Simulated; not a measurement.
# Sr4Pt4Al2, r2SCAN: a self-consistent calculation at fixed positions

Program: an electronic-structure code (development build), plane waves with its own PAW datasets. The cell is a known structure type with other elements put in, at an estimated volume. It was generated, and needn't be a real material.

## Input

Lengths are in Å, energies in eV and positions fractional. Keys for the starting density, mixing and convergence are left out.

```yaml
crystal:
  lattice:
    - [-5.265678, 0.0, 3.055757]
    - [5.265678, 0.0, 3.055757]
    - [0.0, 7.878622, 3.055757]
  atoms:
    - { symbol: Sr, position: [0.30638, 0.6416, 0.09872] }
    - { symbol: Sr, position: [0.74032, 0.4051, 0.90128] }
    - { symbol: Sr, position: [0.3916, 0.55638, 0.59872] }
    - { symbol: Sr, position: [0.1551, 0.99032, 0.40128] }
    - { symbol: Pt, position: [0.74642, 0.069, 0.24458] }
    - { symbol: Pt, position: [0.31358, 0.991, 0.75542] }
    - { symbol: Pt, position: [0.819, 0.99642, 0.74458] }
    - { symbol: Pt, position: [0.741, 0.56358, 0.25542] }
    - { symbol: Al, position: [0.0, 0.0, 0.0] }
    - { symbol: Al, position: [0.75, 0.25, 0.5] }
kpoints:
  mp_grid: { grid: [4, 4, 3], shift: [0.5, 0.5, 0.5] }
magnetization:
  spin_polarized: false
scf:
  occupations: { method: fermi_dirac, width: 0.0595 }
  lower_state_search: "off"
hamiltonian:
  pseudopotentials: { kind: paw }
  xc: r2scan
basis:
  ecutwfc: 500
```

## Result

- Free energy: -65457.8475 eV per cell, -6545.7847 eV per atom (its zero depends on the PAW datasets)
- Energy extrapolated to zero smearing: -65457.8232 eV per cell
- Valence electrons: 118
- k-points at the start of the run: 16
- Spin: not polarised

Electrons near each atom are the smooth valence density's integral over a sphere (radii in Å: Sr 1.40, Pt 1.40, Al 1.40). The spheres may overlap, only waves up to 11 Å⁻¹ are summed, and the values aren't ionic charges.

| Atom | Electrons |
|---|---|
| Sr 1 | 8.03 |
| Sr 2 | 8.03 |
| Sr 3 | 8.03 |
| Sr 4 | 8.03 |
| Pt 5 | 16.98 |
| Pt 6 | 16.98 |
| Pt 7 | 16.98 |
| Pt 8 | 16.98 |
| Al 9 | 2.18 |
| Al 10 | 2.18 |

Long-wave Fourier components of the smooth valence density, as its integral over the cell times exp(-iG·r), in electrons:

| h k l | d, Å | Re | Im |
|---|---|---|---|
| 0 1 0 | 5.011 | 21.6 | 3.49 |
| 0 1 1 | 5.011 | -3.49 | 21.6 |
| 1 0 0 | 5.011 | -3.49 | 21.6 |
| 1 0 1 | 5.011 | 21.6 | 3.49 |
| 1 -1 1 | 4.378 | -9.00 | 0.00 |
| 1 -1 -1 | 4.378 | -9.00 | 0.00 |
| 0 0 2 | 3.939 | -43.3 | 0.00 |
| 0 1 2 | 3.726 | -19.2 | 7.43 |
| 0 1 -1 | 3.726 | -7.43 | -19.2 |
| 1 0 2 | 3.726 | -7.43 | -19.2 |
| 1 0 -1 | 3.726 | -19.2 | 7.43 |
| 1 -1 2 | 3.154 | 18.7 | -0.01 |
| 1 -1 -2 | 3.154 | -18.7 | -0.01 |
| 2 -1 0 | 2.989 | -6.34 | 6.45 |

This state isn't known to be the ground state.
